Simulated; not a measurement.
# In2Te4K2, PBE: a self-consistent calculation at fixed positions

Program: an electronic-structure code (development build), plane waves with its own PAW datasets. The cell matches entry 7222840 of the Crystallography Open Database, at 0.988 times its volume per atom.

## Input

Lengths are in Å, energies in eV and positions fractional. Keys for the starting density, mixing and convergence are left out.

```yaml
crystal:
  lattice:
    - [-4.24272, 4.24272, 3.680011]
    - [4.24272, -4.24272, 3.680011]
    - [4.24272, 4.24272, -3.680011]
  atoms:
    - { symbol: In, position: [0.75, 0.25, 0.5] }
    - { symbol: In, position: [0.25, 0.75, 0.5] }
    - { symbol: Te, position: [0.677, 0.177, 0.854] }
    - { symbol: Te, position: [0.177, 0.323, 0.5] }
    - { symbol: Te, position: [0.323, 0.823, 0.146] }
    - { symbol: Te, position: [0.823, 0.677, 0.5] }
    - { symbol: K, position: [0.25, 0.25, 0.0] }
    - { symbol: K, position: [0.75, 0.75, 0.0] }
kpoints:
  mp_grid: { grid: [3, 3, 3], shift: [0.5, 0.5, 0.5] }
magnetization:
  spin_polarized: false
scf:
  occupations: { method: fermi_dirac }
  lower_state_search: "off"
hamiltonian:
  pseudopotentials: { kind: paw }
  xc: pbe
basis:
  ecutwfc: 420
```

## Result

- Free energy: -42196.6140 eV per cell, -5274.5768 eV per atom (its zero depends on the PAW datasets)
- Energy extrapolated to zero smearing: -42196.6136 eV per cell
- Valence electrons: 108
- k-points at the start of the run: 6
- Spin: not polarised

Electrons near each atom are the smooth valence density's integral over a sphere (radii in Å: In 1.40, Te 1.40, K 1.40). The spheres may overlap, only waves up to 11 Å⁻¹ are summed, and the values aren't ionic charges.

| Atom | Electrons |
|---|---|
| In 1 | 11.45 |
| In 2 | 11.45 |
| Te 3 | 14.15 |
| Te 4 | 14.15 |
| Te 5 | 14.15 |
| Te 6 | 14.15 |
| K 7 | 7.83 |
| K 8 | 7.83 |

Long-wave Fourier components of the smooth valence density, as its integral over the cell times exp(-iG·r), in electrons:

| h k l | d, Å | Re | Im |
|---|---|---|---|
| 0 0 1 | 6.000 | -17.9 | 0.00 |
| 1 -1 0 | 6.000 | -17.9 | 0.00 |
| 1 -1 1 | 4.243 | 2.79 | 0.00 |
| 1 -1 -1 | 4.243 | 2.79 | 0.00 |
| 1 1 -1 | 3.680 | 15.0 | 0.00 |
| 0 1 1 | 3.373 | 29.5 | 0.00 |
| 0 1 -2 | 3.373 | -29.5 | 0.00 |
| 1 0 1 | 3.373 | -29.5 | 0.00 |
| 1 0 -2 | 3.373 | 29.5 | 0.00 |
| 1 -2 0 | 3.373 | -29.5 | 0.00 |
| 1 -2 1 | 3.373 | 29.5 | 0.00 |
| 2 -1 0 | 3.373 | 29.5 | 0.00 |
| 2 -1 -1 | 3.373 | -29.5 | 0.00 |
| 0 2 -1 | 3.137 | -2.51 | 0.00 |

This state isn't known to be the ground state.
